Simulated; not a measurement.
# F8Na2H2, PBE: a self-consistent calculation at fixed positions

Program: an electronic-structure code (development build), plane waves with its own PAW datasets. The cell is a slab in vacuum. It was generated, and needn't be a real material.

## Input

Lengths are in Å, energies in eV and positions fractional. Keys for the starting density, mixing and convergence are left out.

```yaml
crystal:
  lattice:
    - [5.576987, 0.0, 0.0]
    - [-2.770616, 5.60087, 0.0]
    - [0.0, 0.0, 11.938999]
  atoms:
    - { symbol: F, position: [0.197704, 0.242668, 0.015515] }
    - { symbol: F, position: [0.120368, 0.186845, 0.366269] }
    - { symbol: F, position: [0.864036, 0.956351, 0.162156] }
    - { symbol: F, position: [0.111255, 0.463223, 0.219377] }
    - { symbol: Na, position: [0.154973, 0.439466, 0.395045] }
    - { symbol: Na, position: [0.072293, 0.208976, 0.187568] }
    - { symbol: F, position: [0.570403, 0.135963, 0.304003] }
    - { symbol: F, position: [0.689694, 0.289771, 0.070197] }
    - { symbol: F, position: [0.666739, 0.525367, 0.277131] }
    - { symbol: F, position: [0.374365, 0.907113, 0.107193] }
    - { symbol: H, position: [0.618547, 0.816513, 0.295252] }
    - { symbol: H, position: [0.0315, 0.596467, 0.087192] }
kpoints:
  mp_grid: { grid: [4, 3, 1], shift: [0.5, 0.0, 0.0] }
magnetization:
  spin_polarized: false
scf:
  occupations: { method: fermi_dirac }
  lower_state_search: "off"
hamiltonian:
  pseudopotentials: { kind: paw }
  xc: pbe
basis:
  ecutwfc: 420
```

## Result

- Free energy: -9446.0266 eV per cell, -787.1689 eV per atom (its zero depends on the PAW datasets)
- Energy extrapolated to zero smearing: -9445.6536 eV per cell
- Valence electrons: 76
- k-points at the start of the run: 6
- Spin: not polarised

Electrons near each atom are the smooth valence density's integral over a sphere (radii in Å: F 0.96, Na 1.40, H 0.66). The spheres may overlap, only waves up to 11 Å⁻¹ are summed, and the values aren't ionic charges.

| Atom | Electrons |
|---|---|
| F 1 | 6.39 |
| F 2 | 6.71 |
| F 3 | 6.60 |
| F 4 | 6.67 |
| Na 5 | 10.03 |
| Na 6 | 11.96 |
| F 7 | 6.38 |
| F 8 | 6.35 |
| F 9 | 6.40 |
| F 10 | 6.35 |
| H 11 | 0.27 |
| H 12 | 0.25 |

Long-wave Fourier components of the smooth valence density, as its integral over the cell times exp(-iG·r), in electrons:

| h k l | d, Å | Re | Im |
|---|---|---|---|
| 0 0 1 | 11.939 | 12.6 | -53.8 |
| 0 0 2 | 5.970 | -13.2 | -6.21 |
| 0 1 0 | 5.601 | -0.96 | -28.8 |
| 0 1 1 | 5.071 | -8.18 | -2.33 |
| 0 1 -1 | 5.071 | 26.0 | -4.76 |
| 1 0 0 | 4.999 | 11.5 | -9.56 |
| 1 -1 0 | 4.986 | 3.59 | 14.2 |
| 1 0 1 | 4.611 | -4.11 | -6.49 |
| 1 0 -1 | 4.611 | 1.44 | 10.8 |
| 1 -1 1 | 4.601 | 9.42 | -5.46 |
| 1 -1 -1 | 4.601 | -12.1 | -1.97 |
| 0 1 2 | 4.085 | 6.91 | -12.5 |
| 0 1 -2 | 4.085 | -2.09 | 10.3 |
| 0 0 3 | 3.980 | 4.92 | -7.48 |

This state isn't known to be the ground state.
